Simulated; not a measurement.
# Yb4P4, PBE +U: a self-consistent calculation at fixed positions

Program: an electronic-structure code (development build), plane waves with its own PAW datasets. The cell is strained, with displaced atoms. It was generated, and needn't be a real material.

## Input

Lengths are in Å, energies in eV and positions fractional. Keys for the starting density, mixing and convergence are left out.

```yaml
crystal:
  lattice:
    - [-2.859211, 5.507664, 2.898034]
    - [2.867795, -2.77781, 5.852608]
    - [2.818622, 2.732557, 0.00196]
  atoms:
    - { symbol: Yb, position: [0.233672, 0.366659, 0.874182], spin: 1.0 }
    - { symbol: Yb, position: [0.267135, 0.905798, 0.341644], spin: 1.0 }
    - { symbol: Yb, position: [0.723952, 0.126049, 0.69047], spin: 1.0 }
    - { symbol: Yb, position: [0.718415, 0.597875, 0.127652], spin: 1.0 }
    - { symbol: P, position: [0.998826, 0.004334, 0.997077] }
    - { symbol: P, position: [0.995422, 0.492666, 0.489101] }
    - { symbol: P, position: [0.504469, 0.746362, 0.717278] }
    - { symbol: P, position: [0.497347, 0.247659, 0.248654] }
kpoints:
  mp_grid: { grid: [3, 3, 5], shift: [0.5, 0.0, 0.0] }
magnetization:
  spin_polarized: true
scf:
  occupations: { method: fermi_dirac }
hamiltonian:
  pseudopotentials: { kind: paw }
  xc: pbe
  hubbard: { projectors: atomic, sites: [{ species: Yb, l: f, u_eff: 6.55 }] }
basis:
  ecutwfc: 420
```

## Result

- Free energy: -58207.7401 eV per cell, -7275.9675 eV per atom (its zero depends on the PAW datasets)
- Energy extrapolated to zero smearing: -58207.6116 eV per cell
- Valence electrons: 116
- k-points at the start of the run: 23
- Spin: collinear, with every site's spin moment under 0.01 μB

Electrons near each atom are the smooth valence density's integral over a sphere (radii in Å: Yb 1.40, P 1.39). The spheres may overlap, only waves up to 11 Å⁻¹ are summed, and the values aren't ionic charges.

| Atom | Electrons |
|---|---|
| Yb 1 | 22.18 |
| Yb 2 | 22.18 |
| Yb 3 | 22.21 |
| Yb 4 | 22.19 |
| P 5 | 4.42 |
| P 6 | 4.41 |
| P 7 | 4.49 |
| P 8 | 4.68 |

Long-wave Fourier components of the smooth valence density, as its integral over the cell times exp(-iG·r), in electrons:

| h k l | d, Å | Re | Im |
|---|---|---|---|
| 0 1 0 | 7.009 | 0.99 | -7.39 |
| 1 0 0 | 6.544 | -7.98 | -0.28 |
| 1 -1 0 | 5.170 | -1.11 | -2.58 |
| 1 1 0 | 4.472 | -3.27 | -8.25 |
| 0 0 1 | 3.785 | 8.57 | 1.34 |
| 1 0 1 | 3.733 | -4.89 | 5.71 |
| 0 2 0 | 3.505 | 10.6 | -0.50 |
| 0 1 1 | 3.410 | 5.77 | -2.07 |
| 1 -1 1 | 3.333 | -10.1 | -0.43 |
| 1 -2 0 | 3.294 | -59.6 | -5.57 |
| 2 0 0 | 3.272 | -57.6 | -12.0 |
| 1 1 1 | 3.258 | -58.7 | -1.96 |
| 0 1 -1 | 3.255 | -57.4 | -4.61 |
| 2 -1 0 | 3.144 | 3.36 | 1.46 |

This state isn't known to be the ground state.
